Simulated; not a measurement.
# Li4P4S11, r2SCAN: a self-consistent calculation at fixed positions

Program: an electronic-structure code (development build), plane waves with its own PAW datasets. The cell is a crystal's, with a point defect. It was generated, and needn't be a real material.

## Input

Lengths are in Å, energies in eV and positions fractional. Keys for the starting density, mixing and convergence are left out.

```yaml
crystal:
  lattice:
    - [5.62879, 3.623846, 0.000827]
    - [3.699692, -7.019586, -5.300837]
    - [-1.777579, 3.611587, -5.478265]
  atoms:
    - { symbol: Li, position: [0.137843, 0.848579, 0.117742] }
    - { symbol: Li, position: [0.584152, 0.359974, 0.604044] }
    - { symbol: Li, position: [0.413085, 0.642098, 0.401779] }
    - { symbol: Li, position: [0.877341, 0.132603, 0.892756] }
    - { symbol: P, position: [0.439989, 0.270483, 0.133951] }
    - { symbol: P, position: [0.934872, 0.774505, 0.645188] }
    - { symbol: P, position: [0.076984, 0.220588, 0.384257] }
    - { symbol: P, position: [0.515611, 0.701874, 0.898973] }
    - { symbol: S, position: [0.109285, 0.343472, 0.145263] }
    - { symbol: S, position: [0.649881, 0.835803, 0.638315] }
    - { symbol: S, position: [0.346565, 0.137291, 0.365911] }
    - { symbol: S, position: [0.845392, 0.645007, 0.858485] }
    - { symbol: S, position: [0.61777, 0.419152, 0.205104] }
    - { symbol: S, position: [0.169063, 0.927249, 0.708125] }
    - { symbol: S, position: [0.860317, 0.070165, 0.24509] }
    - { symbol: S, position: [0.037267, 0.719949, 0.403426] }
    - { symbol: S, position: [0.538552, 0.164213, 0.864284] }
    - { symbol: S, position: [0.483543, 0.790093, 0.147859] }
    - { symbol: S, position: [0.004952, 0.288079, 0.639256] }
kpoints:
  mp_grid: { grid: [3, 2, 3], shift: [0.5, 0.5, 0.0] }
magnetization:
  spin_polarized: false
scf:
  occupations: { method: fermi_dirac }
  lower_state_search: "off"
hamiltonian:
  pseudopotentials: { kind: paw }
  xc: r2scan
basis:
  ecutwfc: 500
```

## Result

- Free energy: -13829.2115 eV per cell, -727.8532 eV per atom (its zero depends on the PAW datasets)
- Energy extrapolated to zero smearing: -13829.2093 eV per cell
- Valence electrons: 98
- k-points at the start of the run: 9
- Spin: not polarised

Electrons near each atom are the smooth valence density's integral over a sphere (radii in Å: Li 1.40, P 1.39, S 1.32). The spheres may overlap, only waves up to 11 Å⁻¹ are summed, and the values aren't ionic charges.

| Atom | Electrons |
|---|---|
| Li 1 | 2.55 |
| Li 2 | 2.30 |
| Li 3 | 2.55 |
| Li 4 | 2.75 |
| P 5 | 5.42 |
| P 6 | 6.10 |
| P 7 | 5.81 |
| P 8 | 4.96 |
| S 9 | 5.44 |
| S 10 | 5.48 |
| S 11 | 5.61 |
| S 12 | 5.57 |
| S 13 | 5.63 |
| S 14 | 5.34 |
| S 15 | 5.31 |
| S 16 | 5.79 |
| S 17 | 5.33 |
| S 18 | 5.69 |
| S 19 | 5.64 |

Long-wave Fourier components of the smooth valence density, as its integral over the cell times exp(-iG·r), in electrons:

| h k l | d, Å | Re | Im |
|---|---|---|---|
| 0 1 0 | 9.510 | 6.79 | -1.46 |
| 0 0 1 | 6.777 | -0.82 | -4.46 |
| 1 0 0 | 6.663 | 1.82 | 1.72 |
| 1 -1 0 | 5.644 | 7.13 | -3.17 |
| 0 1 -1 | 5.626 | 7.50 | -5.10 |
| 0 1 1 | 5.418 | -12.6 | 1.88 |
| 1 1 0 | 5.287 | -1.48 | -4.14 |
| 1 0 1 | 4.913 | -18.1 | 7.22 |
| 0 2 0 | 4.755 | -25.0 | 0.35 |
| 1 0 -1 | 4.605 | -0.88 | 0.30 |
| 1 -1 1 | 4.515 | 2.14 | -0.10 |
| 1 1 1 | 4.229 | 2.14 | -5.74 |
| 1 -1 -1 | 4.179 | -6.73 | 3.22 |
| 1 1 -1 | 4.111 | 0.72 | 4.07 |

This state isn't known to be the ground state.
